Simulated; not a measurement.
# H4Pd2Al2, a composed functional: a self-consistent calculation at fixed positions

Program: an electronic-structure code (development build), plane waves with its own PAW datasets. The cell is a known structure type with other elements put in, at an estimated volume. It was generated, and needn't be a real material.

## Input

Lengths are in Å, energies in eV and positions fractional. Keys for the starting density, mixing and convergence are left out.

```yaml
crystal:
  lattice:
    - [2.71793, 0.0, 0.0]
    - [-1.358965, 2.353798, 0.0]
    - [0.0, 0.0, 11.639019]
  atoms:
    - { symbol: H, position: [0.3333, 0.6667, 0.075] }
    - { symbol: H, position: [0.6666, 0.3333, 0.575] }
    - { symbol: H, position: [0.3333, 0.6667, 0.425] }
    - { symbol: H, position: [0.6667, 0.3334, 0.925] }
    - { symbol: Pd, position: [0.3333, 0.6667, 0.25] }
    - { symbol: Pd, position: [0.6666, 0.3333, 0.75] }
    - { symbol: Al, position: [0.0, 0.0, 0.0] }
    - { symbol: Al, position: [0.0, 0.0, 0.5] }
kpoints:
  mp_grid: { grid: [8, 8, 2], shift: [0.0, 0.0, 0.0] }
magnetization:
  spin_polarized: false
scf:
  occupations: { method: methfessel_paxton, width: 0.1218 }
  lower_state_search: "off"
hamiltonian:
  pseudopotentials: { kind: paw }
  xc: { exchange: r2scan, correlation: pbe }
basis:
  ecutwfc: 500
```

## Result

- Free energy: -15112.7414 eV per cell, -1889.0927 eV per atom (its zero depends on the PAW datasets)
- Energy extrapolated to zero smearing: -15112.7376 eV per cell
- Valence electrons: 46
- k-points at the start of the run: 68
- Spin: not polarised

Electrons near each atom are the smooth valence density's integral over a sphere (radii in Å: H 0.66, Pd 1.40, Al 1.40). The spheres may overlap, only waves up to 11 Å⁻¹ are summed, and the values aren't ionic charges.

| Atom | Electrons |
|---|---|
| H 1 | 0.74 |
| H 2 | 0.74 |
| H 3 | 0.74 |
| H 4 | 0.74 |
| Pd 5 | 17.34 |
| Pd 6 | 17.34 |
| Al 7 | 2.58 |
| Al 8 | 2.58 |

Long-wave Fourier components of the smooth valence density, as its integral over the cell times exp(-iG·r), in electrons:

| h k l | d, Å | Re | Im |
|---|---|---|---|
| 0 0 2 | 5.819 | -26.0 | 0.00 |
| 0 0 4 | 2.910 | 22.9 | 0.00 |
| 0 1 0 | 2.354 | -10.4 | 0.00 |
| 1 0 0 | 2.354 | -10.4 | 0.00 |
| 1 -1 0 | 2.354 | -10.4 | 0.00 |
| 0 1 1 | 2.307 | 16.4 | 0.00 |
| 0 1 -1 | 2.307 | -16.4 | 0.00 |
| 1 0 1 | 2.307 | -16.4 | 0.00 |
| 1 0 -1 | 2.307 | 16.4 | 0.01 |
| 1 -1 1 | 2.307 | 16.4 | 0.01 |
| 1 -1 -1 | 2.307 | -16.4 | -0.01 |
| 0 1 2 | 2.182 | 7.53 | 0.00 |
| 0 1 -2 | 2.182 | 7.53 | 0.00 |
| 1 0 2 | 2.182 | 7.54 | 0.00 |

This state isn't known to be the ground state.
